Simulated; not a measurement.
# Pb2V6, r2SCAN: a self-consistent calculation at fixed positions

Program: an electronic-structure code (development build), plane waves with its own PAW datasets. The cell is strained, with displaced atoms. It was generated, and needn't be a real material.

## Input

Lengths are in Å, energies in eV and positions fractional. Keys for the starting density, mixing and convergence are left out.

```yaml
crystal:
  lattice:
    - [4.780704, -0.042194, 0.094776]
    - [-0.042194, 4.764484, 0.019413]
    - [0.094776, 0.019413, 4.802629]
  atoms:
    - { symbol: Pb, position: [0.986643, 0.002128, 0.001173] }
    - { symbol: Pb, position: [0.496208, 0.499428, 0.502157] }
    - { symbol: V, position: [0.243619, 0.989896, 0.506258] }
    - { symbol: V, position: [0.498738, 0.743691, 0.998252] }
    - { symbol: V, position: [0.752421, 0.996191, 0.499915] }
    - { symbol: V, position: [0.492096, 0.253252, 0.994375] }
    - { symbol: V, position: [0.001912, 0.486623, 0.757368] }
    - { symbol: V, position: [0.00604, 0.493938, 0.252529] }
kpoints:
  mp_grid: { grid: [4, 4, 4], shift: [0.5, 0.0, 0.5] }
magnetization:
  spin_polarized: false
scf:
  occupations: { method: fermi_dirac, width: 0.025 }
  lower_state_search: "off"
hamiltonian:
  pseudopotentials: { kind: paw }
  xc: r2scan
basis:
  ecutwfc: 500
```

## Result

- Free energy: -41341.3256 eV per cell, -5167.6657 eV per atom (its zero depends on the PAW datasets)
- Energy extrapolated to zero smearing: -41341.3144 eV per cell
- Valence electrons: 106
- k-points at the start of the run: 32
- Spin: not polarised

Electrons near each atom are the smooth valence density's integral over a sphere (radii in Å: Pb 1.40, V 1.40). The spheres may overlap, only waves up to 11 Å⁻¹ are summed, and the values aren't ionic charges.

| Atom | Electrons |
|---|---|
| Pb 1 | 12.81 |
| Pb 2 | 12.80 |
| V 3 | 12.66 |
| V 4 | 12.67 |
| V 5 | 12.68 |
| V 6 | 12.69 |
| V 7 | 12.69 |
| V 8 | 12.67 |

Long-wave Fourier components of the smooth valence density, as the integral over the cell of the density times exp(-iG·r), in electrons:

| h k l | d, Å | Re | Im |
|---|---|---|---|
| 0 0 1 | 4.800 | 0.33 | 0.98 |
| 1 0 0 | 4.777 | 0.58 | -0.52 |
| 0 1 0 | 4.764 | -0.63 | -0.56 |
| 1 0 1 | 3.455 | -1.42 | -0.22 |
| 1 -1 0 | 3.404 | -0.25 | 2.61 |
| 0 1 1 | 3.396 | -1.56 | -0.72 |
| 0 1 -1 | 3.367 | -2.85 | -1.12 |
| 1 1 0 | 3.344 | -0.40 | 0.22 |
| 1 0 -1 | 3.321 | -1.85 | 0.94 |
| 1 -1 1 | 2.806 | 0.78 | 0.66 |
| 1 1 1 | 2.788 | -0.17 | 0.32 |
| 1 -1 -1 | 2.748 | 0.06 | 0.50 |
| 1 1 -1 | 2.701 | -1.53 | 0.13 |
| 0 0 2 | 2.400 | 25.3 | 0.73 |

This state isn't known to be the ground state.
